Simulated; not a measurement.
# Cu5Li, PBE: a self-consistent calculation at fixed positions

Program: an electronic-structure code (development build), plane waves with its own PAW datasets. The cell is a known structure type with other elements put in, then strained and with its atoms displaced. It was generated, and needn't be a real material.

## Input

Lengths are in Å, energies in eV and positions fractional. Keys for the starting density, mixing and convergence are left out.

```yaml
crystal:
  lattice:
    - [4.923126, 0.013455, 0.007274]
    - [-2.449911, 4.255244, -0.025245]
    - [0.005611, -0.019245, 3.731645]
  atoms:
    - { symbol: Cu, position: [0.367951, 0.694036, 0.007341] }
    - { symbol: Cu, position: [0.633118, 0.286699, 0.006984] }
    - { symbol: Li, position: [0.983713, 0.987303, 0.991677] }
    - { symbol: Cu, position: [0.515536, 0.965558, 0.537851] }
    - { symbol: Cu, position: [0.491669, 0.478814, 0.464687] }
    - { symbol: Cu, position: [0.990245, 0.483331, 0.461468] }
kpoints:
  mp_grid: { grid: [4, 4, 5], shift: [0.5, 0.5, 0.5] }
magnetization:
  spin_polarized: false
scf:
  occupations: { method: fermi_dirac }
  lower_state_search: "off"
hamiltonian:
  pseudopotentials: { kind: paw }
  xc: pbe
basis:
  ecutwfc: 420
```

## Result

- Free energy: -33329.3007 eV per cell, -5554.8835 eV per atom (its zero depends on the PAW datasets)
- Energy extrapolated to zero smearing: -33329.2681 eV per cell
- Valence electrons: 98
- k-points at the start of the run: 40
- Spin: not polarised

Electrons near each atom are the smooth valence density's integral over a sphere (radii in Å: Cu 1.40, Li 1.40). The spheres may overlap, only waves up to 11 Å⁻¹ are summed, and the values aren't ionic charges.

| Atom | Electrons |
|---|---|
| Cu 1 | 19.11 |
| Cu 2 | 19.02 |
| Li 3 | 2.58 |
| Cu 4 | 19.22 |
| Cu 5 | 19.00 |
| Cu 6 | 18.83 |

Long-wave Fourier components of the smooth valence density, as its integral over the cell times exp(-iG·r), in electrons:

| h k l | d, Å | Re | Im |
|---|---|---|---|
| 1 0 0 | 4.273 | -36.4 | 2.07 |
| 0 1 0 | 4.262 | -23.9 | -0.76 |
| 1 -1 0 | 4.253 | -30.5 | 5.62 |
| 0 0 1 | 3.732 | -12.5 | -4.89 |
| 0 1 -1 | 2.822 | 9.11 | -10.2 |
| 1 -1 1 | 2.816 | -0.79 | -4.89 |
| 1 0 -1 | 2.814 | -3.17 | 1.45 |
| 1 0 1 | 2.807 | -3.78 | -3.84 |
| 1 -1 -1 | 2.794 | 1.35 | -0.60 |
| 0 1 1 | 2.793 | 6.10 | 10.1 |
| 1 1 0 | 2.467 | 12.2 | 0.32 |
| 2 -1 0 | 2.462 | 13.1 | -6.63 |
| 1 -2 0 | 2.455 | 15.7 | 4.20 |
| 2 0 0 | 2.137 | 34.6 | 0.72 |

This state isn't known to be the ground state.
